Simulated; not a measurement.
# Au4Cu6Sr, PBE: a self-consistent calculation at fixed positions

Program: an electronic-structure code (development build), plane waves with its own PAW datasets. The cell is a known structure type with other elements put in, at an estimated volume. It was generated, and needn't be a real material.

## Input

Lengths are in Å, energies in eV and positions fractional. Keys for the starting density, mixing and convergence are left out.

```yaml
crystal:
  lattice:
    - [7.245983, 0.0, 0.0]
    - [-3.622992, 6.275206, 0.0]
    - [0.0, 0.0, 3.993514]
  atoms:
    - { symbol: Au, position: [0.3333, 0.6667, 0.0] }
    - { symbol: Au, position: [0.79441, 0.20559, 0.5] }
    - { symbol: Au, position: [0.41118, 0.20559, 0.5] }
    - { symbol: Au, position: [0.79441, 0.58882, 0.5] }
    - { symbol: Cu, position: [0.19539, 0.80461, 0.5] }
    - { symbol: Cu, position: [0.60922, 0.80461, 0.5] }
    - { symbol: Cu, position: [0.19539, 0.39078, 0.5] }
    - { symbol: Cu, position: [0.53424, 0.46576, 0.0] }
    - { symbol: Cu, position: [0.93152, 0.46576, 0.0] }
    - { symbol: Cu, position: [0.53424, 0.06848, 0.0] }
    - { symbol: Sr, position: [0.0, 0.0, 0.0] }
kpoints:
  mp_grid: { grid: [3, 3, 5], shift: [0.0, 0.0, 0.0] }
magnetization:
  spin_polarized: false
scf:
  occupations: { method: fermi_dirac }
  lower_state_search: "off"
hamiltonian:
  pseudopotentials: { kind: paw }
  xc: pbe
basis:
  ecutwfc: 420
```

## Result

- Free energy: -95892.9576 eV per cell, -8717.5416 eV per atom (its zero depends on the PAW datasets)
- Energy extrapolated to zero smearing: -95892.8896 eV per cell
- Valence electrons: 200
- k-points at the start of the run: 12
- Spin: not polarised

Electrons near each atom are the smooth valence density's integral over a sphere (radii in Å: Au 1.40, Cu 1.40, Sr 1.40). The spheres may overlap, only waves up to 11 Å⁻¹ are summed, and the values aren't ionic charges.

| Atom | Electrons |
|---|---|
| Au 1 | 18.09 |
| Au 2 | 18.12 |
| Au 3 | 18.12 |
| Au 4 | 18.12 |
| Cu 5 | 18.53 |
| Cu 6 | 18.53 |
| Cu 7 | 18.53 |
| Cu 8 | 18.60 |
| Cu 9 | 18.60 |
| Cu 10 | 18.60 |
| Sr 11 | 8.13 |

Long-wave Fourier components of the smooth valence density, as its integral over the cell times exp(-iG·r), in electrons:

| h k l | d, Å | Re | Im |
|---|---|---|---|
| 1 -1 0 | 6.275 | -25.7 | -1.67 |
| 0 1 0 | 6.275 | -25.7 | -1.67 |
| 1 0 0 | 6.275 | -25.7 | 1.67 |
| 0 0 1 | 3.994 | -22.5 | 0.00 |
| 1 -2 0 | 3.623 | -8.09 | 0.01 |
| 2 -1 0 | 3.623 | -8.09 | 0.01 |
| 1 1 0 | 3.623 | -8.09 | 0.00 |
| 1 -1 1 | 3.369 | -11.9 | -3.01 |
| 1 -1 -1 | 3.369 | -11.9 | -3.01 |
| 0 1 1 | 3.369 | -11.9 | -3.01 |
| 0 1 -1 | 3.369 | -11.9 | -3.01 |
| 1 0 1 | 3.369 | -11.9 | 3.01 |
| 1 0 -1 | 3.369 | -11.9 | 3.01 |
| 2 -2 0 | 3.138 | 0.11 | 0.17 |

This state isn't known to be the ground state.
